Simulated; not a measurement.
# Cd2Sb4S6Cl4, a composed functional: a self-consistent calculation at fixed positions

Program: an electronic-structure code (development build), plane waves with its own PAW datasets. The cell is a known structure type with other elements put in, at an estimated volume. It was generated, and needn't be a real material.

## Input

Lengths are in Å, energies in eV and positions fractional. Keys for the starting density, mixing and convergence are left out.

```yaml
crystal:
  lattice:
    - [0.0, 3.880599, 0.0]
    - [10.119825, -1.9403, 0.0]
    - [-4.442592, 1.9403, -10.241997]
  atoms:
    - { symbol: Cd, position: [0.3494, 0.15202, 0.45322] }
    - { symbol: Cd, position: [0.6506, 0.84798, 0.54678] }
    - { symbol: Sb, position: [0.04515, 0.3076, 0.2173] }
    - { symbol: Sb, position: [0.95485, 0.6924, 0.7827] }
    - { symbol: Sb, position: [0.70357, 0.31698, 0.90984] }
    - { symbol: Sb, position: [0.29643, 0.68302, 0.09016] }
    - { symbol: S, position: [0.32098, 0.50351, 0.86155] }
    - { symbol: S, position: [0.67902, 0.49649, 0.13845] }
    - { symbol: S, position: [0.09883, 0.1723, 0.97464] }
    - { symbol: S, position: [0.90117, 0.8277, 0.02536] }
    - { symbol: S, position: [0.45991, 0.13546, 0.21564] }
    - { symbol: S, position: [0.54009, 0.86454, 0.78436] }
    - { symbol: Cl, position: [0.21239, 0.07395, 0.64917] }
    - { symbol: Cl, position: [0.78761, 0.92605, 0.35083] }
    - { symbol: Cl, position: [0.89597, 0.3383, 0.54636] }
    - { symbol: Cl, position: [0.10403, 0.6617, 0.45364] }
kpoints:
  mp_grid: { grid: [5, 2, 2], shift: [0.5, 0.5, 0.5] }
magnetization:
  spin_polarized: false
scf:
  occupations: { method: fermi_dirac }
  lower_state_search: "off"
hamiltonian:
  pseudopotentials: { kind: paw }
  xc: { exchange: rpbe, correlation: pbe }
basis:
  ecutwfc: 420
```

## Result

- Free energy: -52273.3358 eV per cell, -3267.0835 eV per atom (its zero depends on the PAW datasets)
- Energy extrapolated to zero smearing: -52273.3358 eV per cell
- Valence electrons: 164
- k-points at the start of the run: 10
- Spin: not polarised

Electrons near each atom are the smooth valence density's integral over a sphere (radii in Å: Cd 1.40, Sb 1.40, S 1.32, Cl 1.28). The spheres may overlap, only waves up to 11 Å⁻¹ are summed, and the values aren't ionic charges.

| Atom | Electrons |
|---|---|
| Cd 1 | 18.59 |
| Cd 2 | 18.59 |
| Sb 3 | 12.91 |
| Sb 4 | 12.91 |
| Sb 5 | 12.89 |
| Sb 6 | 12.89 |
| S 7 | 5.29 |
| S 8 | 5.29 |
| S 9 | 5.28 |
| S 10 | 5.28 |
| S 11 | 5.27 |
| S 12 | 5.27 |
| Cl 13 | 6.22 |
| Cl 14 | 6.22 |
| Cl 15 | 6.22 |
| Cl 16 | 6.22 |

Long-wave Fourier components of the smooth valence density, as its integral over the cell times exp(-iG·r), in electrons:

| h k l | d, Å | Re | Im |
|---|---|---|---|
| 0 0 1 | 10.242 | -6.98 | 0.00 |
| 0 1 0 | 9.284 | 6.89 | 0.00 |
| 0 1 -1 | 8.851 | -13.6 | 0.00 |
| 0 1 1 | 5.822 | -48.3 | 0.00 |
| 0 1 -2 | 5.505 | -3.56 | 0.00 |
| 0 0 2 | 5.121 | 21.4 | 0.00 |
| 0 2 -1 | 5.051 | 1.57 | 0.00 |
| 0 2 0 | 4.642 | -39.2 | 0.00 |
| 0 2 -2 | 4.426 | -14.4 | 0.00 |
| 0 1 2 | 3.879 | 26.2 | 0.00 |
| 1 0 0 | 3.791 | 1.26 | 0.00 |
| 1 -1 1 | 3.791 | 1.26 | 0.00 |
| 0 1 -3 | 3.719 | -18.0 | 0.00 |
| 0 2 1 | 3.709 | -9.07 | 0.00 |

This state isn't known to be the ground state.
